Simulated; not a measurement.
# YV, r2SCAN0: a self-consistent calculation at fixed positions

Program: an electronic-structure code (development build), plane waves with its own PAW datasets. The cell is a known structure type with other elements put in, at an estimated volume. It was generated, and needn't be a real material.

## Input

Lengths are in Å, energies in eV and positions fractional. Keys for the starting density, mixing and convergence are left out.

```yaml
crystal:
  lattice:
    - [3.3901537, 0.0, 0.0]
    - [0.0, 3.3901537, 0.0]
    - [0.0, 0.0, 3.3901537]
  atoms:
    - { symbol: "Y", position: [0.5, 0.5, 0.5] }
    - { symbol: V, position: [0.0, 0.0, 0.0], spin: 2.0 }
kpoints:
  mp_grid: { grid: [3, 3, 3], shift: [0, 0, 0] }
magnetization:
  spin_polarized: true
scf:
  occupations: { method: fermi_dirac }
hamiltonian:
  pseudopotentials: { kind: paw }
  xc: r2scan0
basis:
  ecutwfc: 500
```

## Result

The hybrid ran on the mesh above. Its free energy and density were then corrected to a 5×5×5 mesh, by adding the change that an r2SCAN run showed between the two meshes.

- Free energy: -6774.1281 eV per cell, -3387.0640 eV per atom (its zero depends on the PAW datasets)
- Valence electrons: 24
- k-points at the start of the run: 4
- Spin: collinear
- Total spin moment of the cell: about 3.3 μB

Electrons near each atom are the smooth valence density's integral over a sphere (radii in Å: Y 1.40, V 1.40). The spheres may overlap, only waves up to 11 Å⁻¹ are summed, and the values aren't ionic charges. The spin moments are the program's own, from other spheres that don't overlap.

| Atom | Electrons | Spin moment, μB |
|---|---|---|
| Y 1 | 9.14 | 0.24 |
| V 2 | 12.16 | 2.90 |

Long-wave Fourier components of the smooth valence density, as its integral over the cell times exp(-iG·r), in electrons:

| h k l | d, Å | Re | Im |
|---|---|---|---|
| 0 0 1 | 3.390 | 3.08 | 0.00 |
| 0 1 0 | 3.390 | 3.08 | 0.00 |
| 1 0 0 | 3.390 | 3.08 | 0.00 |
| 0 1 1 | 2.397 | 10.8 | 0.00 |
| 0 1 -1 | 2.397 | 10.8 | 0.00 |
| 1 0 1 | 2.397 | 10.8 | 0.00 |
| 1 0 -1 | 2.397 | 10.8 | 0.00 |
| 1 1 0 | 2.397 | 10.8 | 0.00 |
| 1 -1 0 | 2.397 | 10.8 | 0.00 |
| 1 1 1 | 1.957 | 2.85 | 0.00 |
| 1 1 -1 | 1.957 | 2.85 | 0.00 |
| 1 -1 1 | 1.957 | 2.85 | 0.00 |
| 1 -1 -1 | 1.957 | 2.85 | 0.00 |
| 0 0 2 | 1.695 | 6.57 | 0.00 |

This state isn't known to be the ground state.
